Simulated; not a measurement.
# Rb2O6N2, r2SCAN: a self-consistent calculation at fixed positions

Program: an electronic-structure code (development build), plane waves with its own PAW datasets. The cell is disordered. It was generated, and needn't be a real material.

## Input

Lengths are in Å, energies in eV and positions fractional. Keys for the starting density, mixing and convergence are left out.

```yaml
crystal:
  lattice:
    - [4.780405, 0.209894, -0.5428]
    - [0.649393, 5.958005, 0.092112]
    - [-0.234622, 0.555298, 5.72527]
  atoms:
    - { symbol: Rb, position: [0.119747, 0.519293, 0.249722] }
    - { symbol: Rb, position: [0.477537, 0.993765, 0.990941] }
    - { symbol: O, position: [0.00264, 0.067566, 0.231112] }
    - { symbol: O, position: [0.666221, 0.779165, 0.469535] }
    - { symbol: O, position: [0.988696, 0.334379, 0.817719] }
    - { symbol: O, position: [0.678471, 0.283985, 0.299438] }
    - { symbol: O, position: [0.363846, 0.736545, 0.618167] }
    - { symbol: O, position: [0.052895, 0.953921, 0.60946] }
    - { symbol: "N", position: [0.689001, 0.09519, 0.566655] }
    - { symbol: "N", position: [0.32868, 0.042723, 0.449736] }
kpoints:
  mp_grid: { grid: [4, 3, 3], shift: [0.0, 0.0, 0.0] }
magnetization:
  spin_polarized: false
scf:
  occupations: { method: fermi_dirac, width: 0.0246 }
  lower_state_search: "off"
hamiltonian:
  pseudopotentials: { kind: paw }
  xc: r2scan
basis:
  ecutwfc: 500
```

## Result

- Free energy: -10708.6849 eV per cell, -1070.8685 eV per atom (its zero depends on the PAW datasets)
- Energy extrapolated to zero smearing: -10708.6814 eV per cell
- Valence electrons: 64
- k-points at the start of the run: 19
- Spin: not polarised

Electrons near each atom are the smooth valence density's integral over a sphere (radii in Å: Rb 1.40, O 0.95, N 1.02). The spheres may overlap, only waves up to 11 Å⁻¹ are summed, and the values aren't ionic charges.

| Atom | Electrons |
|---|---|
| Rb 1 | 7.49 |
| Rb 2 | 7.52 |
| O 3 | 5.29 |
| O 4 | 5.27 |
| O 5 | 5.23 |
| O 6 | 5.33 |
| O 7 | 5.30 |
| O 8 | 5.33 |
| N 9 | 4.26 |
| N 10 | 4.29 |

Long-wave Fourier components of the smooth valence density, as the integral over the cell of the density times exp(-iG·r), in electrons:

| h k l | d, Å | Re | Im |
|---|---|---|---|
| 0 1 0 | 5.875 | 14.6 | -2.64 |
| 0 0 1 | 5.644 | -13.5 | -5.52 |
| 1 0 0 | 4.695 | 2.14 | -1.02 |
| 0 1 1 | 4.368 | -9.94 | -4.32 |
| 1 1 0 | 4.011 | 0.43 | -6.18 |
| 1 0 -1 | 3.948 | 0.06 | -0.87 |
| 0 1 -1 | 3.826 | -0.30 | -9.51 |
| 1 -1 0 | 3.400 | -10.3 | 7.39 |
| 1 1 -1 | 3.354 | -13.1 | 0.01 |
| 1 0 1 | 3.345 | 4.38 | -3.08 |
| 1 -1 -1 | 3.205 | -1.41 | 1.38 |
| 1 1 1 | 3.191 | -0.60 | -0.55 |
| 0 2 0 | 2.938 | 3.89 | 0.45 |
| 0 0 2 | 2.822 | -1.24 | -1.94 |

This state isn't known to be the ground state.
